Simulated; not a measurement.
# Ir4Er4Si4, PBE: a self-consistent calculation at fixed positions

Program: an electronic-structure code (development build), plane waves with its own PAW datasets. The cell matches entry 1535244 of the Crystallography Open Database, at 1.048 times its volume per atom.

## Input

Lengths are in Å, energies in eV and positions fractional. Keys for the starting density, mixing and convergence are left out.

```yaml
crystal:
  lattice:
    - [6.839965, 0.0, 0.0]
    - [0.0, 4.226476, 0.0]
    - [0.0, 0.0, 7.566216]
  atoms:
    - { symbol: Ir, position: [0.34306, 0.25, 0.436] }
    - { symbol: Ir, position: [0.15694, 0.75, 0.936] }
    - { symbol: Ir, position: [0.84306, 0.25, 0.064] }
    - { symbol: Ir, position: [0.65694, 0.75, 0.564] }
    - { symbol: Er, position: [0.99364, 0.25, 0.68644] }
    - { symbol: Er, position: [0.50636, 0.75, 0.18644] }
    - { symbol: Er, position: [0.49364, 0.25, 0.81356] }
    - { symbol: Er, position: [0.00636, 0.75, 0.31356] }
    - { symbol: Si, position: [0.2053, 0.25, 0.1129] }
    - { symbol: Si, position: [0.2947, 0.75, 0.6129] }
    - { symbol: Si, position: [0.7053, 0.25, 0.3871] }
    - { symbol: Si, position: [0.7947, 0.75, 0.8871] }
kpoints:
  mp_grid: { grid: [3, 4, 3], shift: [0.0, 0.0, 0.5] }
magnetization:
  spin_polarized: false
scf:
  occupations: { method: fermi_dirac }
  lower_state_search: "off"
hamiltonian:
  pseudopotentials: { kind: paw }
  xc: pbe
basis:
  ecutwfc: 420
```

## Result

- Free energy: -98639.9701 eV per cell, -8219.9975 eV per atom (its zero depends on the PAW datasets)
- Energy extrapolated to zero smearing: -98638.8548 eV per cell
- Valence electrons: 172
- k-points at the start of the run: 12
- Spin: not polarised

Electrons near each atom are the smooth valence density's integral over a sphere (radii in Å: Ir 1.40, Er 1.40, Si 1.40). The spheres may overlap, only waves up to 11 Å⁻¹ are summed, and the values aren't ionic charges.

| Atom | Electrons |
|---|---|
| Ir 1 | 16.04 |
| Ir 2 | 16.04 |
| Ir 3 | 16.04 |
| Ir 4 | 16.04 |
| Er 5 | 20.09 |
| Er 6 | 20.09 |
| Er 7 | 20.09 |
| Er 8 | 20.09 |
| Si 9 | 3.61 |
| Si 10 | 3.61 |
| Si 11 | 3.61 |
| Si 12 | 3.61 |

Long-wave Fourier components of the smooth valence density, as its integral over the cell times exp(-iG·r), in electrons:

| h k l | d, Å | Re | Im |
|---|---|---|---|
| 1 0 1 | 5.074 | 1.72 | 0.00 |
| 1 0 -1 | 5.074 | 1.72 | 0.00 |
| 0 0 2 | 3.783 | -11.8 | 0.00 |
| 0 1 1 | 3.690 | 37.3 | 0.00 |
| 0 1 -1 | 3.690 | -37.3 | 0.00 |
| 2 0 0 | 3.420 | 40.0 | 0.00 |
| 1 0 2 | 3.311 | 22.7 | 0.00 |
| 1 0 -2 | 3.311 | -22.7 | 0.00 |
| 1 1 1 | 3.247 | 28.2 | 0.00 |
| 1 1 -1 | 3.247 | 28.2 | 0.00 |
| 1 -1 1 | 3.247 | -28.2 | 0.00 |
| 1 -1 -1 | 3.247 | -28.2 | 0.00 |
| 2 0 1 | 3.116 | 8.80 | 0.00 |
| 2 0 -1 | 3.116 | -8.80 | 0.00 |

This state isn't known to be the ground state.
